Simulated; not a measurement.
# Ti2Ga2Tb2, PBE: a self-consistent calculation at fixed positions

Program: an electronic-structure code (development build), plane waves with its own PAW datasets. The cell is a known structure type with other elements put in, then strained and with its atoms displaced. It was generated, and needn't be a real material.

## Input

Lengths are in Å, energies in eV and positions fractional. Keys for the starting density, mixing and convergence are left out.

```yaml
crystal:
  lattice:
    - [4.111265, -0.005114, 0.035386]
    - [-0.005114, 4.072255, 0.006949]
    - [0.066601, 0.013079, 7.913411]
  atoms:
    - { symbol: Ti, position: [0.723668, 0.277995, 0.974175] }
    - { symbol: Ti, position: [0.337233, 0.782643, 0.035223] }
    - { symbol: Ga, position: [0.219213, 0.212358, 0.250864] }
    - { symbol: Ga, position: [0.749154, 0.695151, 0.763518] }
    - { symbol: Tb, position: [0.215807, 0.232856, 0.627095] }
    - { symbol: Tb, position: [0.76469, 0.67208, 0.334997] }
kpoints:
  mp_grid: { grid: [5, 5, 3], shift: [0.5, 0.0, 0.0] }
magnetization:
  spin_polarized: false
scf:
  occupations: { method: fermi_dirac }
  lower_state_search: "off"
hamiltonian:
  pseudopotentials: { kind: paw }
  xc: pbe
basis:
  ecutwfc: 420
```

## Result

- Free energy: -32443.4735 eV per cell, -5407.2456 eV per atom (its zero depends on the PAW datasets)
- Energy extrapolated to zero smearing: -32442.6049 eV per cell
- Valence electrons: 88
- k-points at the start of the run: 38
- Spin: not polarised

Electrons near each atom are the smooth valence density's integral over a sphere (radii in Å: Ti 1.40, Ga 1.40, Tb 1.40). The spheres may overlap, only waves up to 11 Å⁻¹ are summed, and the values aren't ionic charges.

| Atom | Electrons |
|---|---|
| Ti 1 | 10.92 |
| Ti 2 | 10.91 |
| Ga 3 | 12.30 |
| Ga 4 | 12.24 |
| Tb 5 | 16.86 |
| Tb 6 | 16.94 |

Long-wave Fourier components of the smooth valence density, as its integral over the cell times exp(-iG·r), in electrons:

| h k l | d, Å | Re | Im |
|---|---|---|---|
| 0 0 1 | 7.912 | 1.66 | -3.22 |
| 1 0 0 | 4.111 | 0.14 | 1.68 |
| 0 1 0 | 4.072 | -6.00 | -1.95 |
| 0 0 2 | 3.956 | -11.6 | -0.78 |
| 1 0 1 | 3.674 | -10.5 | 4.17 |
| 0 1 1 | 3.626 | 5.55 | 3.98 |
| 1 0 -1 | 3.623 | -6.13 | 4.73 |
| 0 1 -1 | 3.616 | -1.40 | 3.97 |
| 1 -1 0 | 2.897 | 24.8 | -8.36 |
| 1 1 0 | 2.889 | -25.5 | -19.6 |
| 1 0 2 | 2.875 | -33.6 | -4.28 |
| 0 1 2 | 2.842 | -12.4 | -11.7 |
| 0 1 -2 | 2.833 | 19.4 | 2.98 |
| 1 0 -2 | 2.827 | 20.0 | -3.63 |

This state isn't known to be the ground state.
